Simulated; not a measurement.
# Mo2Sm2Ge2, PBE +U: a self-consistent calculation at fixed positions

Program: an electronic-structure code (development build), plane waves with its own PAW datasets. The cell is a known structure type with other elements put in, then strained and with its atoms displaced. It was generated, and needn't be a real material.

## Input

Lengths are in Å, energies in eV and positions fractional. Keys for the starting density, mixing and convergence are left out.

```yaml
crystal:
  lattice:
    - [4.016045, -0.023734, 0.02774]
    - [-0.023734, 4.09963, 0.010101]
    - [0.05275, 0.019208, 7.784547]
  atoms:
    - { symbol: Mo, position: [0.729507, 0.253539, 0.019757], spin: 2.0 }
    - { symbol: Mo, position: [0.258429, 0.75193, 0.996472], spin: 2.0 }
    - { symbol: Sm, position: [0.25402, 0.226175, 0.661305], spin: 5.0 }
    - { symbol: Sm, position: [0.733693, 0.786105, 0.325059], spin: 5.0 }
    - { symbol: Ge, position: [0.265108, 0.266303, 0.308962] }
    - { symbol: Ge, position: [0.791959, 0.761739, 0.68057] }
kpoints:
  mp_grid: { grid: [5, 5, 3], shift: [0.5, 0.5, 0.0] }
magnetization:
  spin_polarized: true
scf:
  occupations: { method: cold, width: 0.0898 }
hamiltonian:
  pseudopotentials: { kind: paw }
  xc: pbe
  hubbard:
    projectors: all-electron-ortho-atomic
    sites:
      - { species: Mo, l: d, u_eff: 0.87 }
      - { species: Sm, l: f, u_eff: 3.12 }
basis:
  ecutwfc: 420
```

## Result

- Free energy: -34986.1284 eV per cell, -5831.0214 eV per atom (its zero depends on the PAW datasets)
- Energy extrapolated to zero smearing: -34986.1266 eV per cell
- Valence electrons: 88
- k-points at the start of the run: 38
- Spin: collinear
- Total spin moment of the cell: about 11.4 μB

Electrons near each atom are the smooth valence density's integral over a sphere (radii in Å: Mo 1.40, Sm 1.40, Ge 1.40). The spheres may overlap, only waves up to 11 Å⁻¹ are summed, and the values aren't ionic charges. The spin moments are the program's own, from other spheres that don't overlap.

| Atom | Electrons | Spin moment, μB |
|---|---|---|
| Mo 1 | 12.42 | -0.83 |
| Mo 2 | 12.40 | 0.98 |
| Sm 3 | 13.89 | 5.29 |
| Sm 4 | 13.89 | 5.27 |
| Ge 5 | 13.07 | 0.01 |
| Ge 6 | 13.02 | 0.00 |

Long-wave Fourier components of the smooth valence density, as its integral over the cell times exp(-iG·r), in electrons:

| h k l | d, Å | Re | Im |
|---|---|---|---|
| 0 0 1 | 7.784 | 0.87 | -2.24 |
| 0 1 0 | 4.099 | 3.77 | -0.14 |
| 1 0 0 | 4.016 | -1.36 | -0.45 |
| 0 0 2 | 3.892 | -7.38 | -3.93 |
| 0 1 1 | 3.635 | -5.34 | 1.25 |
| 0 1 -1 | 3.620 | 1.57 | -0.76 |
| 1 0 1 | 3.589 | -2.14 | 4.48 |
| 1 0 -1 | 3.549 | -1.56 | -4.15 |
| 1 -1 0 | 2.886 | 20.2 | -1.30 |
| 1 1 0 | 2.852 | -19.9 | 5.30 |
| 0 1 2 | 2.830 | -3.78 | -0.78 |
| 0 1 -2 | 2.815 | 0.86 | 0.71 |
| 1 0 2 | 2.814 | -0.16 | -3.10 |
| 1 0 -2 | 2.776 | -3.14 | 2.35 |

A later search on this cell and these settings reached a lower state, so the state above isn't the ground state. An open f shell has many self-consistent states, and a run often ends in a higher one.
